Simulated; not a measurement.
# Cs2NbCl6, BLYP: a self-consistent calculation at fixed positions

Program: an electronic-structure code (development build), plane waves with its own PAW datasets. The cell is a known structure type with other elements put in, then strained and with its atoms displaced. It was generated, and needn't be a real material.

## Input

Lengths are in Å, energies in eV and positions fractional. Keys for the starting density, mixing and convergence are left out.

```yaml
crystal:
  lattice:
    - [0.089917, 5.146628, 5.233341]
    - [5.236282, 0.000249, 5.323009]
    - [5.210387, 5.210401, 0.026144]
  atoms:
    - { symbol: Cs, position: [0.248299, 0.241539, 0.248825] }
    - { symbol: Cs, position: [0.751547, 0.759247, 0.743794] }
    - { symbol: Nb, position: [0.993736, 0.003388, 0.993676] }
    - { symbol: Cl, position: [0.761225, 0.240422, 0.227323] }
    - { symbol: Cl, position: [0.239706, 0.758028, 0.234665] }
    - { symbol: Cl, position: [0.233719, 0.763211, 0.769101] }
    - { symbol: Cl, position: [0.755655, 0.235151, 0.765252] }
    - { symbol: Cl, position: [0.230804, 0.240097, 0.768364] }
    - { symbol: Cl, position: [0.767822, 0.760147, 0.235383] }
kpoints:
  mp_grid: { grid: [3, 3, 3], shift: [0.0, 0.5, 0.0] }
magnetization:
  spin_polarized: false
scf:
  occupations: { method: fermi_dirac }
  lower_state_search: "off"
hamiltonian:
  pseudopotentials: { kind: paw }
  xc: blyp
basis:
  ecutwfc: 420
```

## Result

- Free energy: -22466.9446 eV per cell, -2496.3272 eV per atom (its zero depends on the PAW datasets)
- Energy extrapolated to zero smearing: -22466.8214 eV per cell
- Valence electrons: 73
- k-points at the start of the run: 14
- Spin: not polarised

Electrons near each atom are the smooth valence density's integral over a sphere (radii in Å: Cs 1.40, Nb 1.40, Cl 1.28). The spheres may overlap, only waves up to 11 Å⁻¹ are summed, and the values aren't ionic charges.

| Atom | Electrons |
|---|---|
| Cs 1 | 6.68 |
| Cs 2 | 6.68 |
| Nb 3 | 11.17 |
| Cl 4 | 6.24 |
| Cl 5 | 6.22 |
| Cl 6 | 6.24 |
| Cl 7 | 6.24 |
| Cl 8 | 6.22 |
| Cl 9 | 6.23 |

Long-wave Fourier components of the smooth valence density, as its integral over the cell times exp(-iG·r), in electrons:

| h k l | d, Å | Re | Im |
|---|---|---|---|
| 1 1 1 | 6.057 | 13.1 | 0.59 |
| 0 1 0 | 6.055 | 13.8 | -0.20 |
| 0 0 1 | 6.017 | 14.3 | 0.37 |
| 1 0 0 | 5.919 | 13.6 | 0.41 |
| 1 1 0 | 5.264 | 9.48 | 0.62 |
| 1 0 1 | 5.178 | 9.35 | 0.57 |
| 0 1 1 | 5.177 | 9.54 | 0.04 |
| 1 2 1 | 3.733 | 7.77 | 1.02 |
| 0 1 -1 | 3.714 | 7.74 | -1.21 |
| 1 1 2 | 3.684 | 7.85 | 0.43 |
| 2 1 1 | 3.669 | 7.60 | 0.83 |
| 1 0 -1 | 3.651 | 7.81 | -0.25 |
| 1 -1 0 | 3.638 | 7.51 | 0.38 |
| 1 2 0 | 3.191 | 5.56 | 0.02 |

This state isn't known to be the ground state.
